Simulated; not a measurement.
# Zr2Rb4B4O11, r2SCAN: a self-consistent calculation at fixed positions

Program: an electronic-structure code (development build), plane waves with its own PAW datasets. The cell is a crystal's, with a point defect. It was generated, and needn't be a real material.

## Input

Lengths are in Å, energies in eV and positions fractional. Keys for the starting density, mixing and convergence are left out.

```yaml
crystal:
  lattice:
    - [5.446501, 3.133639, -6.0165]
    - [-2.72585, 4.710563, 0.002925]
    - [2.72108, 1.571167, 6.016808]
  atoms:
    - { symbol: Zr, position: [0.002196, 0.99406, 0.002311] }
    - { symbol: Zr, position: [0.490809, 0.503346, 0.4988] }
    - { symbol: Rb, position: [0.286179, 0.492847, 0.919154] }
    - { symbol: Rb, position: [0.793039, 0.01245, 0.413692] }
    - { symbol: Rb, position: [0.21003, 0.997438, 0.57711] }
    - { symbol: Rb, position: [0.705037, 0.501345, 0.077956] }
    - { symbol: B, position: [0.095473, 0.490884, 0.302545] }
    - { symbol: B, position: [0.598521, 0.003773, 0.802713] }
    - { symbol: B, position: [0.405132, 0.002214, 0.186884] }
    - { symbol: B, position: [0.898244, 0.502438, 0.705973] }
    - { symbol: O, position: [0.017775, 0.278696, 0.232476] }
    - { symbol: O, position: [0.521928, 0.757484, 0.727797] }
    - { symbol: O, position: [0.238557, 0.50139, 0.460824] }
    - { symbol: O, position: [0.745584, 0.000193, 0.95752] }
    - { symbol: O, position: [0.528879, 0.246415, 0.729138] }
    - { symbol: O, position: [0.250632, 0.016085, 0.025817] }
    - { symbol: O, position: [0.75944, 0.493081, 0.547758] }
    - { symbol: O, position: [0.473167, 0.230847, 0.262345] }
    - { symbol: O, position: [0.978021, 0.708589, 0.757195] }
    - { symbol: O, position: [0.496785, 0.772056, 0.272021] }
    - { symbol: O, position: [0.981361, 0.282825, 0.770068] }
kpoints:
  mp_grid: { grid: [2, 4, 3], shift: [0.5, 0.0, 0.0] }
magnetization:
  spin_polarized: false
scf:
  occupations: { method: fermi_dirac }
  lower_state_search: "off"
hamiltonian:
  pseudopotentials: { kind: paw }
  xc: r2scan
total_charge: 1
basis:
  ecutwfc: 500
```

## Result

- Free energy: -28413.9426 eV per cell, -1353.0449 eV per atom (its zero depends on the PAW datasets)
- Energy extrapolated to zero smearing: -28413.8803 eV per cell
- Valence electrons: 137
- k-points at the start of the run: 12
- Spin: not polarised

Electrons near each atom are the smooth valence density's integral over a sphere (radii in Å: Zr 1.40, Rb 1.40, B 1.15, O 0.95). The spheres may overlap, only waves up to 11 Å⁻¹ are summed, and the values aren't ionic charges.

| Atom | Electrons |
|---|---|
| Zr 1 | 9.78 |
| Zr 2 | 10.08 |
| Rb 3 | 7.51 |
| Rb 4 | 7.49 |
| Rb 5 | 7.49 |
| Rb 6 | 7.50 |
| B 7 | 4.16 |
| B 8 | 4.20 |
| B 9 | 4.26 |
| B 10 | 5.48 |
| O 11 | 5.86 |
| O 12 | 5.80 |
| O 13 | 5.84 |
| O 14 | 5.84 |
| O 15 | 5.82 |
| O 16 | 5.80 |
| O 17 | 5.87 |
| O 18 | 5.86 |
| O 19 | 5.92 |
| O 20 | 5.78 |
| O 21 | 5.84 |

Long-wave Fourier components of the smooth valence density, as its integral over the cell times exp(-iG·r), in electrons:

| h k l | d, Å | Re | Im |
|---|---|---|---|
| 1 0 0 | 8.355 | -5.21 | 0.92 |
| 0 0 1 | 6.519 | -0.72 | 6.32 |
| 1 0 -1 | 6.017 | 15.5 | -5.42 |
| 0 1 0 | 5.442 | -2.02 | -6.69 |
| 1 -1 0 | 4.565 | 11.8 | 5.51 |
| 1 0 1 | 4.560 | 9.82 | 5.68 |
| 1 1 0 | 4.556 | 9.22 | -5.35 |
| 0 1 -1 | 4.179 | 22.7 | 1.13 |
| 2 0 0 | 4.178 | 12.1 | 0.07 |
| 0 1 1 | 4.177 | 11.9 | -4.11 |
| 2 0 -1 | 4.070 | -2.42 | -4.91 |
| 1 -1 -1 | 4.038 | -4.59 | 1.76 |
| 1 1 -1 | 4.034 | 2.94 | -1.07 |
| 1 -1 1 | 3.498 | 7.51 | -2.44 |

This state isn't known to be the ground state.
